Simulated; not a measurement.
# FeSnCu2S4, PBE +U with spin-orbit coupling: a self-consistent calculation at fixed positions

Program: an electronic-structure code (development build), plane waves with its own PAW datasets. The cell is strained, with displaced atoms. It was generated, and needn't be a real material.

## Input

Lengths are in Å, energies in eV and positions fractional. Keys for the starting density, mixing and convergence are left out.

```yaml
crystal:
  lattice:
    - [-0.005194, 5.457495, -0.013075]
    - [5.474961, -0.005194, 0.057851]
    - [2.678066, 2.738992, -5.294121]
  atoms:
    - { symbol: Fe, position: [0.942309, 0.976828, 0.054734], spin: 4, spin_axis: [-0.613, -0.46066, 0.64189] }
    - { symbol: Sn, position: [0.504312, 0.482328, 0.002625] }
    - { symbol: Cu, position: [0.26132, 0.746446, 0.504137], spin: 1, spin_axis: [-0.53704, -0.04364, -0.84243] }
    - { symbol: Cu, position: [0.719459, 0.215777, 0.513365], spin: 1, spin_axis: [0.56246, 0.76849, 0.30507] }
    - { symbol: S, position: [0.312915, 0.387605, 0.780592] }
    - { symbol: S, position: [0.618588, 0.151394, 0.294967] }
    - { symbol: S, position: [0.849461, 0.906067, 0.727294] }
    - { symbol: S, position: [0.0954, 0.564173, 0.324814] }
kpoints:
  mp_grid: { grid: [4, 4, 4], shift: [0.0, 0.0, 0.5] }
magnetization:
  noncollinear: true
  spin_orbit: true
scf:
  occupations: { method: fermi_dirac }
hamiltonian:
  pseudopotentials: { kind: paw_fr }
  xc: pbe
  hubbard:
    projectors: all-electron-ortho-atomic
    sites: [{ species: Cu, l: d, u_eff: 1.14 }]
basis:
  ecutwfc: 420
```

## Result

- Free energy: -27366.6340 eV per cell, -3420.8293 eV per atom (its zero depends on the PAW datasets)
- Energy extrapolated to zero smearing: -27366.5901 eV per cell
- Valence electrons: 92
- k-points at the start of the run: 64
- Spin: spinor wavefunctions
- Total spin moment of the cell: about (-3.6, 1.5, 0.7) μB

Electrons near each atom are the smooth valence density's integral over a sphere (radii in Å: Fe 1.40, Sn 1.40, Cu 1.40, S 1.32). The spheres may overlap, only waves up to 11 Å⁻¹ are summed, and the values aren't ionic charges. The spin moments are the program's own, under a smooth weight round each atom that overlaps its neighbours', so an atom can show some of a neighbour's spin and they needn't add up to the total.

| Atom | Electrons | Spin moment (x, y, z), μB |
|---|---|---|
| Fe 1 | 15.12 | -2.85, 1.15, 0.55 |
| Sn 2 | 12.45 | -0.01, 0.01, 0.00 |
| Cu 3 | 18.73 | -0.07, 0.03, 0.01 |
| Cu 4 | 19.43 | -0.07, 0.03, 0.01 |
| S 5 | 5.50 | -0.07, 0.03, 0.01 |
| S 6 | 5.96 | -0.09, 0.04, 0.02 |
| S 7 | 5.53 | -0.06, 0.02, 0.01 |
| S 8 | 5.40 | -0.06, 0.02, 0.01 |

Eigenvalues of the Hubbard occupation matrices (spin and orbital together):

- Cu 3 3d: 0.96 0.97 0.97 0.97 0.98 0.98 0.99 0.99 0.99 0.99
- Cu 4 3d: 0.94 0.95 0.96 0.97 0.97 0.98 0.98 0.99 0.99 0.99

Long-wave Fourier components of the smooth valence density, as the integral over the cell of the density times exp(-iG·r), in electrons:

| h k l | d, Å | Re | Im |
|---|---|---|---|
| 0 0 1 | 5.316 | -13.1 | -2.49 |
| 0 1 0 | 4.909 | 4.80 | -1.07 |
| 1 0 1 | 4.864 | 6.00 | 0.50 |
| 1 0 0 | 4.846 | -1.18 | 4.84 |
| 0 1 1 | 4.825 | -1.20 | -3.07 |
| 1 -1 0 | 3.868 | -10.4 | 6.23 |
| 1 1 1 | 3.861 | -9.20 | -3.11 |
| 1 -1 1 | 3.155 | 49.3 | 4.34 |
| 1 1 0 | 3.141 | 45.0 | 22.3 |
| 1 1 2 | 3.107 | 46.4 | -9.91 |
| 1 -1 -1 | 3.101 | 51.8 | -5.03 |
| 0 1 -1 | 3.004 | -0.66 | 2.30 |
| 1 0 2 | 2.979 | 2.08 | -3.57 |
| 1 0 -1 | 2.966 | 3.68 | 6.96 |

This state isn't known to be the ground state.
